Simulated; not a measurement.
# PtOS2, a composed functional: a self-consistent calculation at fixed positions

Program: an electronic-structure code (development build), plane waves with its own PAW datasets. The system is an isolated atom, molecule or cluster in a periodic box.

## Input

Lengths are in Å, energies in eV and positions fractional. Keys for the starting density, mixing and convergence are left out.

```yaml
crystal:
  lattice:
    - [11.229082, 0.0, 0.0]
    - [0.0, 11.229082, 0.0]
    - [0.0, 0.0, 11.229082]
  atoms:
    - { symbol: Pt, position: [0.5, 0.5, 0.5] }
    - { symbol: O, position: [0.647636359, 0.5, 0.560651499] }
    - { symbol: S, position: [0.412886286, 0.650885378, 0.571575556] }
    - { symbol: S, position: [0.412886286, 0.349114622, 0.571575556] }
kpoints:
  mp_grid: { grid: [1, 1, 1], shift: [0.0, 0.0, 0.0] }
magnetization:
  spin_polarized: false
scf:
  occupations: { method: fermi_dirac }
  lower_state_search: "off"
hamiltonian:
  pseudopotentials: { kind: paw }
  xc: { exchange: pbe, correlation: lyp }
basis:
  ecutwfc: 420
```

## Result

- Free energy: -14877.9826 eV per cell, -3719.4956 eV per atom (its zero depends on the PAW datasets)
- Energy extrapolated to zero smearing: -14877.8456 eV per cell
- Valence electrons: 36
- k-points at the start of the run: 1
- Spin: not polarised

Electrons near each atom are the smooth valence density's integral over a sphere (radii in Å: Pt 1.40, O 0.95, S 1.32). The spheres may overlap, only waves up to 11 Å⁻¹ are summed, and the values aren't ionic charges.

| Atom | Electrons |
|---|---|
| Pt 1 | 17.45 |
| O 2 | 5.50 |
| S 3 | 5.25 |
| S 4 | 5.25 |

Long-wave Fourier components of the smooth valence density, as its integral over the cell times exp(-iG·r), in electrons:

| h k l | d, Å | Re | Im |
|---|---|---|---|
| 0 0 1 | 11.229 | -32.8 | 7.13 |
| 0 1 0 | 11.229 | -29.7 | 0.00 |
| 1 0 0 | 11.229 | -30.3 | -1.05 |
| 0 1 1 | 7.940 | 27.4 | -4.90 |
| 0 1 -1 | 7.940 | 27.4 | 4.90 |
| 1 0 1 | 7.940 | 28.3 | -4.61 |
| 1 0 -1 | 7.940 | 27.1 | 5.83 |
| 1 1 0 | 7.940 | 25.1 | -1.43 |
| 1 -1 0 | 7.940 | 25.1 | -1.43 |
| 1 1 1 | 6.483 | -22.9 | 4.92 |
| 1 1 -1 | 6.483 | -23.7 | -1.97 |
| 1 -1 1 | 6.483 | -22.9 | 4.92 |
| 1 -1 -1 | 6.483 | -23.7 | -1.97 |
| 0 0 2 | 5.614 | 24.9 | -11.1 |

This state isn't known to be the ground state.
